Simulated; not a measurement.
# Ni2Si2La, a composed functional: a self-consistent calculation at fixed positions

Program: an electronic-structure code (development build), plane waves with its own PAW datasets. The cell is a known structure type with other elements put in, at an estimated volume. It was generated, and needn't be a real material.

## Input

Lengths are in Å, energies in eV and positions fractional. Keys for the starting density, mixing and convergence are left out.

```yaml
crystal:
  lattice:
    - [0.0, 4.114451, 0.0]
    - [4.114451, 0.0, 0.0]
    - [2.057226, 2.057226, -4.815955]
  atoms:
    - { symbol: Ni, position: [0.75, 0.25, 0.5] }
    - { symbol: Ni, position: [0.25, 0.75, 0.5] }
    - { symbol: Si, position: [0.375, 0.375, 0.25] }
    - { symbol: Si, position: [0.625, 0.625, 0.75] }
    - { symbol: La, position: [0.0, 0.0, 0.0] }
kpoints:
  mp_grid: { grid: [5, 5, 4], shift: [0.5, 0.5, 0.5] }
magnetization:
  spin_polarized: false
scf:
  occupations: { method: fermi_dirac, width: 0.0192 }
  lower_state_search: "off"
hamiltonian:
  pseudopotentials: { kind: paw }
  xc: { exchange: r2scan, correlation: pbe }
basis:
  ecutwfc: 500
```

## Result

- Free energy: -19235.2495 eV per cell, -3847.0499 eV per atom (its zero depends on the PAW datasets)
- Energy extrapolated to zero smearing: -19235.2475 eV per cell
- Valence electrons: 55
- k-points at the start of the run: 30
- Spin: not polarised

Electrons near each atom are the smooth valence density's integral over a sphere (radii in Å: Ni 1.38, Si 1.40, La 1.40). The spheres may overlap, only waves up to 11 Å⁻¹ are summed, and the values aren't ionic charges.

| Atom | Electrons |
|---|---|
| Ni 1 | 17.82 |
| Ni 2 | 17.82 |
| Si 3 | 3.64 |
| Si 4 | 3.64 |
| La 5 | 8.30 |

Long-wave Fourier components of the smooth valence density, as its integral over the cell times exp(-iG·r), in electrons:

| h k l | d, Å | Re | Im |
|---|---|---|---|
| 0 0 1 | 4.816 | -24.9 | 0.00 |
| 0 1 0 | 3.784 | 3.00 | 0.00 |
| 0 1 1 | 3.784 | 3.00 | 0.00 |
| 1 0 0 | 3.784 | 3.00 | 0.00 |
| 1 0 1 | 3.784 | 3.00 | 0.00 |
| 1 1 1 | 2.909 | -21.2 | 0.00 |
| 1 -1 0 | 2.909 | -21.2 | 0.00 |
| 0 1 2 | 2.531 | 3.62 | 0.00 |
| 1 0 2 | 2.531 | 3.62 | 0.00 |
| 0 1 -1 | 2.531 | 3.63 | 0.00 |
| 1 0 -1 | 2.531 | 3.63 | 0.00 |
| 1 1 0 | 2.490 | 27.3 | 0.00 |
| 1 1 2 | 2.490 | 27.3 | 0.00 |
| 1 -1 1 | 2.490 | 27.3 | 0.00 |

This state isn't known to be the ground state.
